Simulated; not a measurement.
# RbH2Cl, PBE: a self-consistent calculation at fixed positions

Program: an electronic-structure code (development build), plane waves with its own PAW datasets. The system is an isolated atom, molecule or cluster in a periodic box.

## Input

Lengths are in Å, energies in eV and positions fractional. Keys for the starting density, mixing and convergence are left out.

```yaml
crystal:
  lattice:
    - [12.997021, 0.0, 0.0]
    - [0.0, 12.997021, 0.0]
    - [0.0, 0.0, 12.997021]
  atoms:
    - { symbol: Rb, position: [0.5, 0.5, 0.5] }
    - { symbol: H, position: [0.683787109, 0.5, 0.5] }
    - { symbol: H, position: [0.408106445, 0.659164306, 0.5] }
    - { symbol: Cl, position: [0.382953994, 0.29727037, 0.5] }
kpoints:
  mp_grid: { grid: [1, 1, 1], shift: [0.0, 0.0, 0.0] }
magnetization:
  spin_polarized: false
scf:
  occupations: { method: fermi_dirac }
  lower_state_search: "off"
hamiltonian:
  pseudopotentials: { kind: paw }
  xc: pbe
basis:
  ecutwfc: 420
```

## Result

- Free energy: -4374.9418 eV per cell, -1093.7354 eV per atom (its zero depends on the PAW datasets)
- Energy extrapolated to zero smearing: -4374.7744 eV per cell
- Valence electrons: 18
- k-points at the start of the run: 1
- Spin: not polarised

Electrons near each atom are the smooth valence density's integral over a sphere (radii in Å: Rb 1.40, H 0.66, Cl 1.28). The spheres may overlap, only waves up to 11 Å⁻¹ are summed, and the values aren't ionic charges.

| Atom | Electrons |
|---|---|
| Rb 1 | 7.46 |
| H 2 | 0.49 |
| H 3 | 0.49 |
| Cl 4 | 6.03 |

Long-wave Fourier components of the smooth valence density, as its integral over the cell times exp(-iG·r), in electrons:

| h k l | d, Å | Re | Im |
|---|---|---|---|
| 0 0 1 | 12.997 | -17.3 | 0.00 |
| 0 1 0 | 12.997 | -11.8 | -5.86 |
| 1 0 0 | 12.997 | -14.6 | -4.35 |
| 0 1 1 | 9.190 | 11.3 | 5.61 |
| 0 1 -1 | 9.190 | 11.3 | 5.61 |
| 1 0 1 | 9.190 | 14.1 | 4.16 |
| 1 0 -1 | 9.190 | 14.1 | 4.16 |
| 1 1 0 | 9.190 | 6.19 | 4.77 |
| 1 -1 0 | 9.190 | 13.9 | -3.40 |
| 1 1 1 | 7.504 | -5.99 | -4.56 |
| 1 1 -1 | 7.504 | -5.99 | -4.56 |
| 1 -1 1 | 7.504 | -13.4 | 3.25 |
| 1 -1 -1 | 7.504 | -13.4 | 3.25 |
| 0 0 2 | 6.498 | 15.4 | 0.00 |

This state isn't known to be the ground state.
